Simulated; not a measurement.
# ReO4, a composed functional: a self-consistent calculation at fixed positions

Program: an electronic-structure code (development build), plane waves with its own PAW datasets. The system is an isolated atom, molecule or cluster in a periodic box.

## Input

Lengths are in Å, energies in eV and positions fractional. Keys for the starting density, mixing and convergence are left out.

```yaml
crystal:
  lattice:
    - [10.045967, 0.0, 0.0]
    - [0.0, 10.476885, 0.0]
    - [0.0, 0.0, 10.839696]
  atoms:
    - { symbol: Re, position: [0.499369372, 0.49539044, 0.512584723], spin: 2 }
    - { symbol: O, position: [0.478722678, 0.608266946, 0.628634484] }
    - { symbol: O, position: [0.599293001, 0.615774247, 0.42073152] }
    - { symbol: O, position: [0.524458694, 0.384225753, 0.371365516] }
    - { symbol: O, position: [0.400706999, 0.384293873, 0.586694456] }
kpoints:
  mp_grid: { grid: [1, 1, 1], shift: [0.0, 0.0, 0.0] }
magnetization:
  spin_polarized: true
scf:
  occupations: { method: fermi_dirac, width: 0.0349 }
hamiltonian:
  pseudopotentials: { kind: paw }
  xc: { exchange: { rpbe: 0.72, rpw86: 0.28 }, correlation: pbesol }
basis:
  ecutwfc: 420
```

## Result

- Free energy: -13190.6538 eV per cell, -2638.1308 eV per atom (its zero depends on the PAW datasets)
- Energy extrapolated to zero smearing: -13190.6538 eV per cell
- Valence electrons: 39
- k-points at the start of the run: 1
- Spin: collinear
- Total spin moment of the cell: about 1.0 μB

Electrons near each atom are the smooth valence density's integral over a sphere (radii in Å: Re 1.40, O 0.95). The spheres may overlap, only waves up to 11 Å⁻¹ are summed, and the values aren't ionic charges. The spin moments are the program's own, from other spheres that don't overlap.

| Atom | Electrons | Spin moment, μB |
|---|---|---|
| Re 1 | 14.84 | 0.29 |
| O 2 | 5.61 | -0.31 |
| O 3 | 5.42 | -0.58 |
| O 4 | 5.38 | 0.63 |
| O 5 | 5.64 | 0.18 |

Long-wave Fourier components of the smooth valence density, as its integral over the cell times exp(-iG·r), in electrons:

| h k l | d, Å | Re | Im |
|---|---|---|---|
| 0 0 1 | 10.840 | -32.2 | 1.32 |
| 0 1 0 | 10.477 | -31.5 | -0.60 |
| 1 0 0 | 10.046 | -35.0 | 0.05 |
| 0 1 1 | 7.533 | 24.8 | -0.91 |
| 0 1 -1 | 7.533 | 28.0 | 1.76 |
| 1 0 1 | 7.368 | 33.5 | -1.33 |
| 1 0 -1 | 7.368 | 24.2 | 1.13 |
| 1 1 0 | 7.251 | 25.0 | 0.57 |
| 1 -1 0 | 7.251 | 32.0 | -0.55 |
| 1 1 1 | 6.027 | -21.9 | 0.71 |
| 1 1 -1 | 6.027 | -19.6 | -1.44 |
| 1 -1 1 | 6.027 | -32.5 | 1.87 |
| 1 -1 -1 | 6.027 | -21.4 | -0.97 |
| 0 0 2 | 5.420 | 16.6 | -2.15 |

This state isn't known to be the ground state.
